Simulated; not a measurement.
# Ag3Tb3Ge3, PBE: a self-consistent calculation at fixed positions

Program: an electronic-structure code (development build), plane waves with its own PAW datasets. The cell is strained, with displaced atoms. It was generated, and needn't be a real material.

## Input

Lengths are in Å, energies in eV and positions fractional. Keys for the starting density, mixing and convergence are left out.

```yaml
crystal:
  lattice:
    - [6.743481, -0.010731, -0.059111]
    - [-3.381034, 6.271058, -0.005951]
    - [-0.034212, -0.023729, 3.925496]
  atoms:
    - { symbol: Ag, position: [0.00383, 0.990974, 0.985801] }
    - { symbol: Tb, position: [0.580789, 0.986663, 0.004162] }
    - { symbol: Tb, position: [0.399891, 0.395658, 0.979447] }
    - { symbol: Tb, position: [0.001369, 0.58611, 0.017639] }
    - { symbol: Ge, position: [0.247005, 0.002251, 0.488716] }
    - { symbol: Ge, position: [0.751028, 0.752062, 0.490685] }
    - { symbol: Ge, position: [0.996328, 0.238689, 0.479802] }
    - { symbol: Ag, position: [0.339131, 0.667432, 0.507271] }
    - { symbol: Ag, position: [0.670157, 0.335125, 0.509922] }
kpoints:
  mp_grid: { grid: [3, 3, 5], shift: [0.5, 0.0, 0.0] }
magnetization:
  spin_polarized: false
scf:
  occupations: { method: fermi_dirac }
  lower_state_search: "off"
hamiltonian:
  pseudopotentials: { kind: paw }
  xc: pbe
basis:
  ecutwfc: 420
```

## Result

- Free energy: -65474.7906 eV per cell, -7274.9767 eV per atom (its zero depends on the PAW datasets)
- Energy extrapolated to zero smearing: -65473.5913 eV per cell
- Valence electrons: 156
- k-points at the start of the run: 23
- Spin: not polarised

Electrons near each atom are the smooth valence density's integral over a sphere (radii in Å: Ag 1.40, Tb 1.40, Ge 1.40). The spheres may overlap, only waves up to 11 Å⁻¹ are summed, and the values aren't ionic charges.

| Atom | Electrons |
|---|---|
| Ag 1 | 18.56 |
| Tb 2 | 17.06 |
| Tb 3 | 17.06 |
| Tb 4 | 17.05 |
| Ge 5 | 13.13 |
| Ge 6 | 13.11 |
| Ge 7 | 13.07 |
| Ag 8 | 18.44 |
| Ag 9 | 18.41 |

Long-wave Fourier components of the smooth valence density, as its integral over the cell times exp(-iG·r), in electrons:

| h k l | d, Å | Re | Im |
|---|---|---|---|
| 0 1 0 | 6.265 | 2.74 | 0.78 |
| 1 -1 0 | 5.946 | 2.45 | -0.55 |
| 1 0 0 | 5.930 | 1.44 | -1.42 |
| 0 0 1 | 3.925 | -6.36 | -0.04 |
| 1 -2 0 | 3.556 | 18.0 | 5.79 |
| 1 1 0 | 3.546 | 13.1 | 3.28 |
| 2 -1 0 | 3.371 | 15.0 | -7.50 |
| 0 1 -1 | 3.344 | 6.76 | 1.37 |
| 0 1 1 | 3.309 | 9.02 | -0.20 |
| 1 0 -1 | 3.305 | 7.28 | 0.98 |
| 1 -1 -1 | 3.291 | 6.47 | -3.92 |
| 1 -1 1 | 3.261 | 7.18 | 1.83 |
| 1 0 1 | 3.242 | 8.83 | -5.47 |
| 0 2 0 | 3.133 | 10.7 | 3.27 |

This state isn't known to be the ground state.
